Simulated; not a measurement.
# NiZnCu2, BLYP: a self-consistent calculation at fixed positions

Program: an electronic-structure code (development build), plane waves with its own PAW datasets. The cell is a known structure type with other elements put in, then strained and with its atoms displaced. It was generated, and needn't be a real material.

## Input

Lengths are in Å, energies in eV and positions fractional. Keys for the starting density, mixing and convergence are left out.

```yaml
crystal:
  lattice:
    - [-0.050672, 2.98004, 2.949946]
    - [2.846849, 0.004301, 2.894973]
    - [2.822901, 2.901119, 0.028248]
  atoms:
    - { symbol: Ni, position: [0.004191, 0.010053, 0.015853] }
    - { symbol: Zn, position: [0.492812, 0.541667, 0.489593] }
    - { symbol: Cu, position: [0.256293, 0.233092, 0.236542] }
    - { symbol: Cu, position: [0.778564, 0.765614, 0.721741] }
kpoints:
  mp_grid: { grid: [5, 5, 5], shift: [0.5, 0.0, 0.0] }
magnetization:
  spin_polarized: false
scf:
  occupations: { method: fermi_dirac, width: 0.1222 }
  lower_state_search: "off"
hamiltonian:
  pseudopotentials: { kind: paw }
  xc: blyp
basis:
  ecutwfc: 420
```

## Result

- Free energy: -22444.9628 eV per cell, -5611.2407 eV per atom (its zero depends on the PAW datasets)
- Energy extrapolated to zero smearing: -22444.9139 eV per cell
- Valence electrons: 68
- k-points at the start of the run: 63
- Spin: not polarised

Electrons near each atom are the smooth valence density's integral over a sphere (radii in Å: Ni 1.38, Zn 1.40, Cu 1.40). The spheres may overlap, only waves up to 11 Å⁻¹ are summed, and the values aren't ionic charges.

| Atom | Electrons |
|---|---|
| Ni 1 | 17.75 |
| Zn 2 | 11.58 |
| Cu 3 | 18.80 |
| Cu 4 | 18.78 |

Long-wave Fourier components of the smooth valence density, as the integral over the cell of the density times exp(-iG·r), in electrons:

| h k l | d, Å | Re | Im |
|---|---|---|---|
| 1 0 0 | 3.421 | 7.58 | -1.03 |
| 1 1 1 | 3.342 | 1.40 | -1.45 |
| 0 1 0 | 3.337 | 8.79 | 1.43 |
| 0 0 1 | 3.301 | 3.92 | -2.20 |
| 1 0 1 | 2.937 | -7.17 | -1.40 |
| 1 1 0 | 2.907 | -6.67 | -0.01 |
| 0 1 1 | 2.859 | -7.00 | -7.65 |
| 2 1 1 | 2.096 | 40.3 | -4.97 |
| 1 -1 0 | 2.075 | 40.3 | -0.27 |
| 1 0 -1 | 2.048 | 39.5 | -4.83 |
| 0 1 -1 | 2.038 | 39.4 | -4.57 |
| 1 2 1 | 2.030 | 38.6 | -4.57 |
| 1 1 2 | 2.023 | 39.1 | 0.00 |
| 2 0 1 | 1.793 | 1.78 | -2.18 |

This state isn't known to be the ground state. Spin polarisation was switched off, and a magnetic state may lie much lower.
